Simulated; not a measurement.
# Tl3Sm3Mg3, PBE: a self-consistent calculation at fixed positions

Program: an electronic-structure code (development build), plane waves with its own PAW datasets. The cell is strained, with displaced atoms. It was generated, and needn't be a real material.

## Input

Lengths are in Å, energies in eV and positions fractional. Keys for the starting density, mixing and convergence are left out.

```yaml
crystal:
  lattice:
    - [3.827932, 6.635637, 0.003895]
    - [-3.854164, 6.650783, -0.011282]
    - [0.009301, -0.002614, 4.736053]
  atoms:
    - { symbol: Tl, position: [0.370184, 0.315198, 0.410672] }
    - { symbol: Tl, position: [0.683277, 0.670824, 0.450822] }
    - { symbol: Tl, position: [0.000692, 0.054248, 0.040302] }
    - { symbol: Sm, position: [0.519006, 0.45476, 0.046573] }
    - { symbol: Sm, position: [0.499666, 0.953321, 0.027904] }
    - { symbol: Sm, position: [0.024379, 0.583845, 0.041663] }
    - { symbol: Mg, position: [0.2557, 0.725313, 0.501482] }
    - { symbol: Mg, position: [0.743471, 0.021311, 0.543756] }
    - { symbol: Mg, position: [0.013811, 0.241453, 0.592146] }
kpoints:
  mp_grid: { grid: [3, 3, 4], shift: [0.0, 0.0, 0.5] }
magnetization:
  spin_polarized: false
scf:
  occupations: { method: fermi_dirac }
  lower_state_search: "off"
hamiltonian:
  pseudopotentials: { kind: paw }
  xc: pbe
basis:
  ecutwfc: 420
```

## Result

- Free energy: -64823.8938 eV per cell, -7202.6549 eV per atom (its zero depends on the PAW datasets)
- Energy extrapolated to zero smearing: -64822.6753 eV per cell
- Valence electrons: 117
- k-points at the start of the run: 18
- Spin: not polarised

Electrons near each atom are the smooth valence density's integral over a sphere (radii in Å: Tl 1.40, Sm 1.40, Mg 1.40). The spheres may overlap, only waves up to 11 Å⁻¹ are summed, and the values aren't ionic charges.

| Atom | Electrons |
|---|---|
| Tl 1 | 11.66 |
| Tl 2 | 11.53 |
| Tl 3 | 11.40 |
| Sm 4 | 13.84 |
| Sm 5 | 13.75 |
| Sm 6 | 13.71 |
| Mg 7 | 8.95 |
| Mg 8 | 8.98 |
| Mg 9 | 8.94 |

Long-wave Fourier components of the smooth valence density, as its integral over the cell times exp(-iG·r), in electrons:

| h k l | d, Å | Re | Im |
|---|---|---|---|
| 0 1 0 | 6.662 | -3.09 | 1.52 |
| 1 1 0 | 6.643 | -1.41 | 5.55 |
| 1 0 0 | 6.639 | -6.53 | 0.77 |
| 0 0 1 | 4.736 | 3.24 | -12.6 |
| 0 1 -1 | 3.867 | -3.36 | -5.21 |
| 1 0 1 | 3.861 | -2.24 | 6.74 |
| 1 1 -1 | 3.858 | -5.66 | -2.24 |
| 1 1 1 | 3.854 | 4.99 | 2.56 |
| 0 1 1 | 3.853 | 2.52 | 8.78 |
| 1 0 -1 | 3.850 | 3.24 | -10.3 |
| 1 2 0 | 3.843 | 1.26 | -12.3 |
| 1 -1 0 | 3.841 | 6.87 | 11.3 |
| 2 1 0 | 3.830 | 9.13 | -12.8 |
| 0 2 0 | 3.331 | 9.87 | -8.62 |

This state isn't known to be the ground state.
